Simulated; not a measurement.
# DyGe2Co2, r2SCAN: a self-consistent calculation at fixed positions

Program: an electronic-structure code (development build), plane waves with its own PAW datasets. The cell is a known structure type with other elements put in, then strained and with its atoms displaced. It was generated, and needn't be a real material.

## Input

Lengths are in Å, energies in eV and positions fractional. Keys for the starting density, mixing and convergence are left out.

```yaml
crystal:
  lattice:
    - [0.09653, 3.904168, -0.064211]
    - [3.846212, 0.09653, -0.084765]
    - [2.078983, 2.081867, -4.933582]
  atoms:
    - { symbol: Dy, position: [0.984127, 0.025045, 0.99144] }
    - { symbol: Ge, position: [0.332892, 0.36513, 0.271574] }
    - { symbol: Ge, position: [0.59778, 0.617569, 0.753358] }
    - { symbol: Co, position: [0.751115, 0.279997, 0.471819] }
    - { symbol: Co, position: [0.247622, 0.754482, 0.511064] }
kpoints:
  mp_grid: { grid: [5, 5, 4], shift: [0.0, 0.0, 0.5] }
magnetization:
  spin_polarized: false
scf:
  occupations: { method: fermi_dirac }
  lower_state_search: standard
hamiltonian:
  pseudopotentials: { kind: paw }
  xc: r2scan
basis:
  ecutwfc: 500
```

## Result

- Free energy: -29484.3016 eV per cell, -5896.8603 eV per atom (its zero depends on the PAW datasets)
- Energy extrapolated to zero smearing: -29484.1407 eV per cell
- Valence electrons: 82
- k-points at the start of the run: 50
- Spin: not polarised

Electrons near each atom are the smooth valence density's integral over a sphere (radii in Å: Dy 1.40, Ge 1.40, Co 1.39). The spheres may overlap, only waves up to 11 Å⁻¹ are summed, and the values aren't ionic charges.

| Atom | Electrons |
|---|---|
| Dy 1 | 17.97 |
| Ge 2 | 13.89 |
| Ge 3 | 13.60 |
| Co 4 | 17.30 |
| Co 5 | 17.27 |

Long-wave Fourier components of the smooth valence density, as the integral over the cell of the density times exp(-iG·r), in electrons:

| h k l | d, Å | Re | Im |
|---|---|---|---|
| 0 0 1 | 4.854 | -14.9 | -0.63 |
| 1 0 1 | 3.658 | 2.40 | 0.28 |
| 0 1 1 | 3.624 | -1.39 | -1.08 |
| 1 0 0 | 3.579 | 0.42 | -1.68 |
| 0 1 0 | 3.519 | -3.15 | -2.78 |
| 1 1 1 | 2.805 | 5.86 | 4.83 |
| 1 -1 0 | 2.672 | 5.40 | 3.22 |
| 1 0 2 | 2.530 | 18.6 | 2.48 |
| 0 1 2 | 2.529 | 28.3 | -1.95 |
| 1 1 2 | 2.488 | 32.2 | 0.47 |
| 1 0 -1 | 2.452 | 20.3 | 4.53 |
| 0 0 2 | 2.427 | 15.2 | 6.11 |
| 0 1 -1 | 2.424 | 27.4 | -1.26 |
| 1 1 0 | 2.374 | 31.2 | -3.15 |

This state isn't known to be the ground state. Spin polarisation was switched off, and a magnetic state may lie much lower.
